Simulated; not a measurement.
# C2PtRb2, a composed functional: a self-consistent calculation at fixed positions

Program: an electronic-structure code (development build), plane waves with its own PAW datasets. The cell is strained, with displaced atoms. It was generated, and needn't be a real material.

## Input

Lengths are in Å, energies in eV and positions fractional. Keys for the starting density, mixing and convergence are left out.

```yaml
crystal:
  lattice:
    - [5.176111, 0.100756, -0.02825]
    - [-2.500798, 4.661796, 0.097893]
    - [-0.027491, 0.094127, 5.265389]
  atoms:
    - { symbol: C, position: [0.001692, 0.9969, 0.375475] }
    - { symbol: C, position: [0.99871, 0.998357, 0.615227] }
    - { symbol: Pt, position: [0.996809, 0.002576, 0.002526] }
    - { symbol: Rb, position: [0.3361, 0.66179, 0.285218] }
    - { symbol: Rb, position: [0.662734, 0.323961, 0.725924] }
kpoints:
  mp_grid: { grid: [3, 3, 2], shift: [0, 0, 0] }
magnetization:
  spin_polarized: false
scf:
  occupations: { method: fermi_dirac }
hamiltonian:
  pseudopotentials: { kind: paw }
  xc: { preset: r2scan0, exx: 0.065 }
basis:
  ecutwfc: 500
```

## Result

The hybrid ran on the mesh above. Its free energy and density were then corrected to a 4×4×4 mesh, by adding the change that an r2SCAN run showed between the two meshes.

- Free energy: -19595.7057 eV per cell, -3919.1411 eV per atom (its zero depends on the PAW datasets)
- Valence electrons: 44
- k-points at the start of the run: 10
- Spin: not polarised

Electrons near each atom are the smooth valence density's integral over a sphere (radii in Å: C 1.06, Pt 1.40, Rb 1.40). The spheres may overlap, only waves up to 11 Å⁻¹ are summed, and the values aren't ionic charges.

| Atom | Electrons |
|---|---|
| C 1 | 4.36 |
| C 2 | 4.30 |
| Pt 3 | 17.29 |
| Rb 4 | 7.48 |
| Rb 5 | 7.48 |

Long-wave Fourier components of the smooth valence density, as its integral over the cell times exp(-iG·r), in electrons:

| h k l | d, Å | Re | Im |
|---|---|---|---|
| 0 0 1 | 5.263 | 7.83 | -0.30 |
| 0 1 0 | 4.707 | 15.2 | -0.41 |
| 1 0 0 | 4.609 | 14.7 | 0.26 |
| 1 -1 0 | 4.462 | 14.8 | 0.66 |
| 0 1 1 | 3.573 | 18.2 | -0.49 |
| 1 0 1 | 3.480 | 0.95 | 0.17 |
| 1 0 -1 | 3.455 | 17.6 | 0.92 |
| 1 -1 -1 | 3.450 | 0.83 | 0.86 |
| 0 1 -1 | 3.447 | 0.79 | -0.55 |
| 1 -1 1 | 3.359 | 17.1 | -0.49 |
| 1 1 0 | 2.730 | 21.2 | 0.45 |
| 1 -2 0 | 2.639 | 20.2 | -0.21 |
| 0 0 2 | 2.631 | 3.53 | 0.13 |
| 2 -1 0 | 2.587 | 19.7 | 0.21 |

This state isn't known to be the ground state.
